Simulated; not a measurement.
# BaCu2S2, a composed functional: a self-consistent calculation at fixed positions

Program: an electronic-structure code (development build), plane waves with its own PAW datasets. The cell is a known structure type with other elements put in, then strained and with its atoms displaced. It was generated, and needn't be a real material.

## Input

Lengths are in Å, energies in eV and positions fractional. Keys for the starting density, mixing and convergence are left out.

```yaml
crystal:
  lattice:
    - [4.254815, 0.085075, -0.076055]
    - [-2.05373, 3.604239, 0.057612]
    - [-0.124748, 0.037091, 6.91599]
  atoms:
    - { symbol: Ba, position: [0.998178, 0.989859, 0.994677] }
    - { symbol: Cu, position: [0.351531, 0.707131, 0.615887], spin: 1.0 }
    - { symbol: Cu, position: [0.663996, 0.343385, 0.357758], spin: 1.0 }
    - { symbol: S, position: [0.338517, 0.633374, 0.244553] }
    - { symbol: S, position: [0.712842, 0.357851, 0.709242] }
kpoints:
  mp_grid: { grid: [3, 3, 2], shift: [0, 0, 0] }
magnetization:
  spin_polarized: true
scf:
  occupations: { method: gaussian, width: 0.0545 }
hamiltonian:
  pseudopotentials: { kind: paw }
  xc:
    exchange: pbe
    correlation: pbe
    exx: { coeff: 0.364, omega: 0.256 }
basis:
  ecutwfc: 420
```

## Result

The hybrid ran on the mesh above. Its free energy and density were then corrected to a 5×5×3 mesh, by adding the change that a PBE run showed between the two meshes.

- Free energy: -21014.9839 eV per cell, -4202.9968 eV per atom (its zero depends on the PAW datasets)
- Valence electrons: 60
- k-points at the start of the run: 10
- Spin: collinear, with every site's spin moment under 0.01 μB

Electrons near each atom are the smooth valence density's integral over a sphere (radii in Å: Ba 1.40, Cu 1.40, S 1.32). The spheres may overlap, only waves up to 11 Å⁻¹ are summed, and the values aren't ionic charges.

| Atom | Electrons |
|---|---|
| Ba 1 | 7.41 |
| Cu 2 | 18.33 |
| Cu 3 | 18.41 |
| S 4 | 5.43 |
| S 5 | 5.41 |

Long-wave Fourier components of the smooth valence density, as its integral over the cell times exp(-iG·r), in electrons:

| h k l | d, Å | Re | Im |
|---|---|---|---|
| 0 0 1 | 6.912 | -17.9 | -1.94 |
| 1 0 0 | 3.738 | -15.6 | 1.36 |
| 0 1 0 | 3.644 | -12.9 | 2.26 |
| 1 -1 0 | 3.608 | -14.9 | -1.44 |
| 0 0 2 | 3.456 | -3.48 | -1.85 |
| 1 0 -1 | 3.324 | 3.17 | -1.04 |
| 1 0 1 | 3.253 | 28.4 | 1.29 |
| 1 -1 -1 | 3.248 | 28.7 | 2.17 |
| 0 1 1 | 3.240 | -2.50 | 2.12 |
| 0 1 -1 | 3.208 | 27.4 | -6.22 |
| 1 -1 1 | 3.152 | 1.62 | -1.77 |
| 1 0 -2 | 2.571 | 26.0 | -5.44 |
| 1 -1 -2 | 2.543 | -17.8 | -0.15 |
| 0 1 2 | 2.523 | 29.1 | 1.03 |

This state isn't known to be the ground state.
